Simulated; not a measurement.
# N8Zn4Ge4, r2SCAN: a self-consistent calculation at fixed positions

Program: an electronic-structure code (development build), plane waves with its own PAW datasets. The cell is strained, with displaced atoms. It was generated, and needn't be a real material.

## Input

Lengths are in Å, energies in eV and positions fractional. Keys for the starting density, mixing and convergence are left out.

```yaml
crystal:
  lattice:
    - [5.579131, 0.059267, 0.005045]
    - [0.069992, 6.403305, -0.138404]
    - [0.004804, -0.111608, 5.138778]
  atoms:
    - { symbol: "N", position: [0.076567, 0.118685, 0.353983] }
    - { symbol: "N", position: [0.929865, 0.914937, 0.89058] }
    - { symbol: "N", position: [0.417448, 0.60293, 0.859258] }
    - { symbol: "N", position: [0.596019, 0.379093, 0.357012] }
    - { symbol: Zn, position: [0.070995, 0.628005, 0.014216] }
    - { symbol: Zn, position: [0.919642, 0.394302, 0.506279] }
    - { symbol: Zn, position: [0.442138, 0.112875, 0.492768] }
    - { symbol: Zn, position: [0.560878, 0.866846, 0.969795] }
    - { symbol: Ge, position: [0.067925, 0.119521, 0.990036] }
    - { symbol: Ge, position: [0.916018, 0.873865, 0.508192] }
    - { symbol: Ge, position: [0.423127, 0.681844, 0.513871] }
    - { symbol: Ge, position: [0.612366, 0.354347, 0.000229] }
    - { symbol: "N", position: [0.119091, 0.657315, 0.395695] }
    - { symbol: "N", position: [0.901887, 0.371136, 0.888463] }
    - { symbol: "N", position: [0.378363, 0.150757, 0.887639] }
    - { symbol: "N", position: [0.57813, 0.842539, 0.39421] }
kpoints:
  mp_grid: { grid: [3, 3, 4], shift: [0.5, 0.0, 0.0] }
magnetization:
  spin_polarized: false
scf:
  occupations: { method: fermi_dirac }
  lower_state_search: "off"
hamiltonian:
  pseudopotentials: { kind: paw }
  xc: r2scan
basis:
  ecutwfc: 500
```

## Result

- Free energy: -33592.0659 eV per cell, -2099.5041 eV per atom (its zero depends on the PAW datasets)
- Energy extrapolated to zero smearing: -33592.0659 eV per cell
- Valence electrons: 144
- k-points at the start of the run: 19
- Spin: not polarised

Electrons near each atom are the smooth valence density's integral over a sphere (radii in Å: N 1.02, Zn 1.40, Ge 1.40). The spheres may overlap, only waves up to 11 Å⁻¹ are summed, and the values aren't ionic charges.

| Atom | Electrons |
|---|---|
| N 1 | 4.95 |
| N 2 | 5.25 |
| N 3 | 4.98 |
| N 4 | 4.96 |
| Zn 5 | 11.76 |
| Zn 6 | 11.84 |
| Zn 7 | 11.80 |
| Zn 8 | 11.70 |
| Ge 9 | 14.86 |
| Ge 10 | 13.68 |
| Ge 11 | 14.98 |
| Ge 12 | 14.15 |
| N 13 | 5.12 |
| N 14 | 5.19 |
| N 15 | 5.03 |
| N 16 | 5.44 |

Long-wave Fourier components of the smooth valence density, as the integral over the cell of the density times exp(-iG·r), in electrons:

| h k l | d, Å | Re | Im |
|---|---|---|---|
| 0 1 0 | 6.398 | 4.28 | 3.26 |
| 1 0 0 | 5.578 | 0.79 | 2.66 |
| 0 0 1 | 5.135 | 0.33 | 2.81 |
| 1 1 0 | 4.250 | 6.33 | -6.40 |
| 1 -1 0 | 4.160 | -3.86 | -0.40 |
| 0 1 -1 | 4.092 | -0.48 | -12.4 |
| 0 1 1 | 3.922 | -2.45 | -10.1 |
| 1 0 1 | 3.783 | 3.18 | -1.04 |
| 1 0 -1 | 3.773 | 3.76 | 1.81 |
| 1 1 -1 | 3.318 | 2.60 | -0.21 |
| 1 -1 1 | 3.281 | -0.66 | -2.16 |
| 1 1 1 | 3.232 | 5.84 | -1.78 |
| 0 2 0 | 3.199 | -7.22 | 1.87 |
| 1 -1 -1 | 3.186 | 7.43 | -5.05 |

This state isn't known to be the ground state.
